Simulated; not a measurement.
# Ru2F6, PBEsol: a self-consistent calculation at fixed positions

Program: an electronic-structure code (development build), plane waves with its own PAW datasets. The cell is strained, with displaced atoms. It was generated, and needn't be a real material.

## Input

Lengths are in Å, energies in eV and positions fractional. Keys for the starting density, mixing and convergence are left out.

```yaml
crystal:
  lattice:
    - [0.049272, -2.891936, 4.293503]
    - [2.304271, -1.703135, -4.28709]
    - [3.199309, 1.663181, 4.324792]
  atoms:
    - { symbol: Ru, position: [0.001706, 0.005072, 0.001936], spin: 2, spin_axis: [0.8418, 0.51869, -0.14945] }
    - { symbol: Ru, position: [0.501286, 0.505797, 0.504927], spin: 2, spin_axis: [-0.6532, 0.75388, 0.07066] }
    - { symbol: F, position: [0.387025, 0.893063, 0.748822] }
    - { symbol: F, position: [0.088158, 0.2442, 0.744576] }
    - { symbol: F, position: [0.758271, 0.600271, 0.743863] }
    - { symbol: F, position: [0.608734, 0.108547, 0.256827] }
    - { symbol: F, position: [0.892313, 0.743645, 0.250189] }
    - { symbol: F, position: [0.24919, 0.395882, 0.239218] }
kpoints:
  mp_grid: { grid: [4, 4, 4], shift: [0.0, 0.5, 0.5] }
magnetization:
  noncollinear: true
  spin_orbit: false
scf:
  occupations: { method: fermi_dirac }
hamiltonian:
  pseudopotentials: { kind: paw }
  xc: pbesol
basis:
  ecutwfc: 420
```

## Result

- Free energy: -16430.8005 eV per cell, -2053.8501 eV per atom (its zero depends on the PAW datasets)
- Energy extrapolated to zero smearing: -16430.7126 eV per cell
- Valence electrons: 74
- k-points at the start of the run: 32
- Spin: spinor wavefunctions
- Total spin moment of the cell: about (0.4, 1.9, -0.1) μB

Electrons near each atom are the smooth valence density's integral over a sphere (radii in Å: Ru 1.40, F 0.96). The spheres may overlap, only waves up to 11 Å⁻¹ are summed, and the values aren't ionic charges. The spin moments are the program's own, under a smooth weight round each atom that overlaps its neighbours', so an atom can show some of a neighbour's spin and they needn't add up to the total.

| Atom | Electrons | Spin moment (x, y, z), μB |
|---|---|---|
| Ru 1 | 15.12 | 0.14, 0.68, -0.05 |
| Ru 2 | 15.05 | 0.14, 0.66, -0.05 |
| F 3 | 6.70 | 0.03, 0.14, -0.01 |
| F 4 | 6.64 | 0.02, 0.09, -0.01 |
| F 5 | 6.66 | 0.02, 0.10, -0.01 |
| F 6 | 6.68 | 0.03, 0.13, -0.01 |
| F 7 | 6.66 | 0.02, 0.10, -0.01 |
| F 8 | 6.66 | 0.02, 0.11, -0.01 |

Long-wave Fourier components of the smooth valence density, as its integral over the cell times exp(-iG·r), in electrons:

| h k l | d, Å | Re | Im |
|---|---|---|---|
| 0 0 1 | 4.688 | -0.36 | 0.24 |
| 1 -1 1 | 4.299 | 0.53 | -0.08 |
| 1 0 0 | 4.259 | 0.97 | 0.46 |
| 0 1 0 | 4.229 | -0.31 | -0.12 |
| 0 1 -1 | 3.803 | 24.7 | -0.74 |
| 1 0 1 | 3.794 | 25.0 | -0.56 |
| 1 -1 0 | 3.726 | 23.9 | 0.24 |
| 1 -1 2 | 2.804 | 16.8 | -1.24 |
| 1 0 -1 | 2.754 | 15.3 | -1.05 |
| 0 1 1 | 2.735 | 14.8 | -0.68 |
| 2 -1 1 | 2.588 | 1.00 | -0.51 |
| 1 1 0 | 2.581 | 2.66 | -1.23 |
| 1 -2 1 | 2.577 | 1.85 | 0.56 |
| 0 1 -2 | 2.401 | 0.39 | -1.20 |

This state isn't known to be the ground state.
